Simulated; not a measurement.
# SiFe3, PBE: a self-consistent calculation at fixed positions

Program: an electronic-structure code (development build), plane waves with its own PAW datasets. The cell is a known structure type with other elements put in, at an estimated volume, with no exact symmetry. It was generated, and needn't be a real material.

## Input

Lengths are in Å, energies in eV and positions fractional. Keys for the starting density, mixing and convergence are left out.

```yaml
crystal:
  lattice:
    - [-0.020811, 2.842597, 2.83199]
    - [2.839431, -0.005976, 2.817154]
    - [2.820725, 2.809055, 0.012731]
  atoms:
    - { symbol: Si, position: [0.434737, 0.51655, 0.574576] }
    - { symbol: Fe, position: [0.232128, 0.233069, 0.234325], spin: 3.36, spin_axis: [0.0, 0.0, 1.0] }
    - { symbol: Fe, position: [0.794442, 0.671052, 0.798359], spin: 3.36, spin_axis: [0.62529, 0.0, 0.7804] }
    - { symbol: Fe, position: [0.020894, 0.991256, 0.041188], spin: 3.36, spin_axis: [0.97594, 0.0, 0.21803] }
kpoints:
  mp_grid: { grid: [6, 6, 6], shift: [0.5, 0.0, 0.5] }
magnetization:
  noncollinear: true
  spin_orbit: false
scf:
  occupations: { method: fermi_dirac }
hamiltonian:
  pseudopotentials: { kind: paw }
  xc: pbe
basis:
  ecutwfc: 420
```

## Result

The moments were held by a constraint that the input above leaves out: spin_locking {"lock_directions": true}.

- Free energy: -14077.0436 eV per cell, -3519.2609 eV per atom (its zero depends on the PAW datasets)
- Energy extrapolated to zero smearing: -14076.9766 eV per cell
- Valence electrons: 52
- k-points at the start of the run: 108
- Spin: spinor wavefunctions
- Total spin moment of the cell: about (3.1, 0.0, 2.2) μB

Electrons near each atom are the smooth valence density's integral over a sphere (radii in Å: Si 1.40, Fe 1.40). The spheres may overlap, only waves up to 11 Å⁻¹ are summed, and the values aren't ionic charges. The spin moments are the program's own, under a smooth weight round each atom that overlaps its neighbours', so an atom can show some of a neighbour's spin and they needn't add up to the total.

| Atom | Electrons | Spin moment (x, y, z), μB |
|---|---|---|
| Si 1 | 4.12 | 0.04, 0.00, 0.00 |
| Fe 2 | 16.42 | 0.05, 0.00, 0.75 |
| Fe 3 | 16.34 | 0.79, 0.00, 0.94 |
| Fe 4 | 16.21 | 2.17, 0.00, 0.50 |

Long-wave Fourier components of the smooth valence density, as its integral over the cell times exp(-iG·r), in electrons:

| h k l | d, Å | Re | Im |
|---|---|---|---|
| 1 0 0 | 3.293 | 15.4 | -2.57 |
| 0 1 0 | 3.270 | 6.11 | -0.59 |
| 1 1 1 | 3.261 | 5.11 | -4.27 |
| 0 0 1 | 3.242 | 15.2 | -2.91 |
| 0 1 1 | 2.840 | -10.2 | -7.27 |
| 1 0 1 | 2.829 | -8.97 | -0.47 |
| 1 1 0 | 2.818 | -9.79 | -5.34 |
| 1 -1 0 | 2.018 | 22.7 | -7.39 |
| 2 1 1 | 2.006 | 22.9 | -3.26 |
| 1 0 -1 | 2.001 | 25.0 | 1.38 |
| 1 2 1 | 2.000 | 23.4 | 4.44 |
| 1 1 2 | 1.990 | 22.2 | -4.47 |
| 0 1 -1 | 1.987 | 21.9 | 8.59 |
| 1 -1 -1 | 1.719 | 4.67 | 1.39 |
